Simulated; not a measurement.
# ReAl6MgSr2, r2SCAN: a self-consistent calculation at fixed positions

Program: an electronic-structure code (development build), plane waves with its own PAW datasets. The cell is a known structure type with other elements put in, at an estimated volume. It was generated, and needn't be a real material.

## Input

Lengths are in Å, energies in eV and positions fractional. Keys for the starting density, mixing and convergence are left out.

```yaml
crystal:
  lattice:
    - [0.0, 4.413049, 4.413049]
    - [4.413049, 0.0, 4.413049]
    - [4.413049, 4.413049, 0.0]
  atoms:
    - { symbol: Re, position: [0.0, 0.0, 0.0] }
    - { symbol: Al, position: [0.75, 0.25, 0.25] }
    - { symbol: Al, position: [0.25, 0.75, 0.25] }
    - { symbol: Al, position: [0.25, 0.75, 0.75] }
    - { symbol: Al, position: [0.75, 0.25, 0.75] }
    - { symbol: Al, position: [0.25, 0.25, 0.75] }
    - { symbol: Al, position: [0.75, 0.75, 0.25] }
    - { symbol: Mg, position: [0.5, 0.5, 0.5] }
    - { symbol: Sr, position: [0.25, 0.25, 0.25] }
    - { symbol: Sr, position: [0.75, 0.75, 0.75] }
kpoints:
  mp_grid: { grid: [4, 4, 4], shift: [0.0, 0.0, 0.0] }
magnetization:
  spin_polarized: false
scf:
  occupations: { method: fermi_dirac, width: 0.0393 }
  lower_state_search: "off"
hamiltonian:
  pseudopotentials: { kind: paw }
  xc: r2scan
basis:
  ecutwfc: 500
```

## Result

- Free energy: -23151.8205 eV per cell, -2315.1821 eV per atom (its zero depends on the PAW datasets)
- Energy extrapolated to zero smearing: -23151.8159 eV per cell
- Valence electrons: 63
- k-points at the start of the run: 8
- Spin: not polarised

Electrons near each atom are the smooth valence density's integral over a sphere (radii in Å: Re 1.40, Al 1.40, Mg 1.40, Sr 1.40). The spheres may overlap, only waves up to 11 Å⁻¹ are summed, and the values aren't ionic charges.

| Atom | Electrons |
|---|---|
| Re 1 | 14.82 |
| Al 2 | 2.61 |
| Al 3 | 2.61 |
| Al 4 | 2.61 |
| Al 5 | 2.61 |
| Al 6 | 2.61 |
| Al 7 | 2.61 |
| Mg 8 | 10.30 |
| Sr 9 | 8.25 |
| Sr 10 | 8.25 |

Long-wave Fourier components of the smooth valence density, as its integral over the cell times exp(-iG·r), in electrons:

| h k l | d, Å | Re | Im |
|---|---|---|---|
| 0 0 1 | 5.096 | 3.55 | 0.00 |
| 0 1 0 | 5.096 | 3.55 | 0.00 |
| 1 0 0 | 5.096 | 3.55 | 0.00 |
| 1 1 1 | 5.096 | 3.55 | 0.00 |
| 0 1 1 | 4.413 | 9.31 | 0.00 |
| 1 0 1 | 4.413 | 9.31 | 0.00 |
| 1 1 0 | 4.413 | 9.31 | 0.00 |
| 0 1 -1 | 3.120 | 24.6 | 0.00 |
| 1 0 -1 | 3.120 | 24.6 | 0.00 |
| 1 1 2 | 3.120 | 24.6 | 0.00 |
| 1 -1 0 | 3.120 | 24.6 | 0.00 |
| 1 2 1 | 3.120 | 24.6 | 0.00 |
| 2 1 1 | 3.120 | 24.6 | 0.00 |
| 0 1 2 | 2.661 | 0.55 | 0.00 |

This state isn't known to be the ground state.
